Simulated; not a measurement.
# Bi4Cu4O12, PBE +U: a self-consistent calculation at fixed positions

Program: an electronic-structure code (development build), plane waves with its own PAW datasets. The cell is a known structure type with other elements put in, at an estimated volume. It was generated, and needn't be a real material.

## Input

Lengths are in Å, energies in eV and positions fractional. Keys for the starting density, mixing and convergence are left out.

```yaml
crystal:
  lattice:
    - [2.81939047, 4.88332973, 0.0]
    - [-5.63878095, 6.51110262, 4.66720018]
    - [2.81939047, 1.62777289, 4.66720018]
  atoms:
    - { symbol: Bi, position: [0.0, 0.0, 0.0] }
    - { symbol: Bi, position: [0.5, 0.5, 0.5] }
    - { symbol: Bi, position: [0.25, 0.25, 0.25] }
    - { symbol: Bi, position: [0.75, 0.75, 0.75] }
    - { symbol: Cu, position: [0.16925, 0.61025, 0.05125], spin: 1.0 }
    - { symbol: Cu, position: [0.66925, 0.11025, 0.55125], spin: 1.0 }
    - { symbol: Cu, position: [0.41925, 0.86025, 0.30125], spin: 1.0 }
    - { symbol: Cu, position: [0.91925, 0.36025, 0.80125], spin: 1.0 }
    - { symbol: O, position: [0.3048, 0.7622, 0.0926] }
    - { symbol: O, position: [0.8048, 0.2622, 0.5926] }
    - { symbol: O, position: [0.2769, 0.1987, 0.6561] }
    - { symbol: O, position: [0.7769, 0.6987, 0.1561] }
    - { symbol: O, position: [0.1361, 0.4665, 0.3883] }
    - { symbol: O, position: [0.6361, 0.9665, 0.8883] }
    - { symbol: O, position: [0.0904, 0.0122, 0.3426] }
    - { symbol: O, position: [0.5904, 0.5122, 0.8426] }
    - { symbol: O, position: [0.1183, 0.4487, 0.9061] }
    - { symbol: O, position: [0.6183, 0.9487, 0.4061] }
    - { symbol: O, position: [0.2591, 0.7165, 0.6383] }
    - { symbol: O, position: [0.7591, 0.2165, 0.1383] }
kpoints:
  mp_grid: { grid: [4, 2, 4], shift: [0.0, 0.0, 0.5] }
magnetization:
  spin_polarized: true
scf:
  occupations: { method: fermi_dirac }
hamiltonian:
  pseudopotentials: { kind: paw }
  xc: pbe
  hubbard:
    projectors: all-electron-ortho-atomic
    sites: [{ species: Cu, l: d, u_eff: 1.28 }]
basis:
  ecutwfc: 420
```

## Result

- Free energy: -82880.0230 eV per cell, -4144.0011 eV per atom (its zero depends on the PAW datasets)
- Energy extrapolated to zero smearing: -82879.8803 eV per cell
- Valence electrons: 208
- k-points at the start of the run: 16
- Spin: collinear

Electrons near each atom are the smooth valence density's integral over a sphere (radii in Å: Bi 1.40, Cu 1.40, O 0.95). The spheres may overlap, only waves up to 11 Å⁻¹ are summed, and the values aren't ionic charges. The spin moments are the program's own, from other spheres that don't overlap.

| Atom | Electrons | Spin moment, μB |
|---|---|---|
| Bi 1 | 12.63 | 0.00 |
| Bi 2 | 12.63 | 0.00 |
| Bi 3 | 12.63 | 0.00 |
| Bi 4 | 12.63 | 0.00 |
| Cu 5 | 18.88 | 0.40 |
| Cu 6 | 18.88 | 0.40 |
| Cu 7 | 18.88 | -0.40 |
| Cu 8 | 18.88 | -0.40 |
| O 9 | 5.58 | 0.03 |
| O 10 | 5.58 | 0.03 |
| O 11 | 5.58 | 0.03 |
| O 12 | 5.58 | 0.03 |
| O 13 | 5.58 | 0.03 |
| O 14 | 5.58 | 0.03 |
| O 15 | 5.58 | -0.03 |
| O 16 | 5.58 | -0.03 |
| O 17 | 5.58 | -0.03 |
| O 18 | 5.58 | -0.03 |
| O 19 | 5.58 | -0.03 |
| O 20 | 5.58 | -0.03 |

Long-wave Fourier components of the smooth valence density, as its integral over the cell times exp(-iG·r), in electrons:

| h k l | d, Å | Re | Im |
|---|---|---|---|
| 0 1 -1 | 4.005 | -31.3 | 36.7 |
| 1 2 1 | 4.005 | -31.3 | -36.7 |
| 1 -1 0 | 4.005 | -31.3 | 36.7 |
| 1 1 2 | 2.845 | 62.3 | 25.8 |
| 1 0 -1 | 2.845 | 62.3 | -25.8 |
| 0 3 1 | 2.845 | 62.3 | 25.8 |
| 2 1 1 | 2.819 | 66.1 | 0.00 |
| 1 -2 1 | 2.819 | 66.1 | 0.00 |
| 1 3 0 | 2.819 | 66.1 | 0.00 |
| 1 2 -1 | 2.413 | 17.6 | 13.5 |
| 1 -1 2 | 2.413 | -17.6 | 13.5 |
| 2 0 0 | 2.413 | -17.6 | -13.5 |
| 2 2 2 | 2.413 | 17.6 | -13.5 |
| 1 4 1 | 2.413 | -17.6 | 13.5 |

This state isn't known to be the ground state.
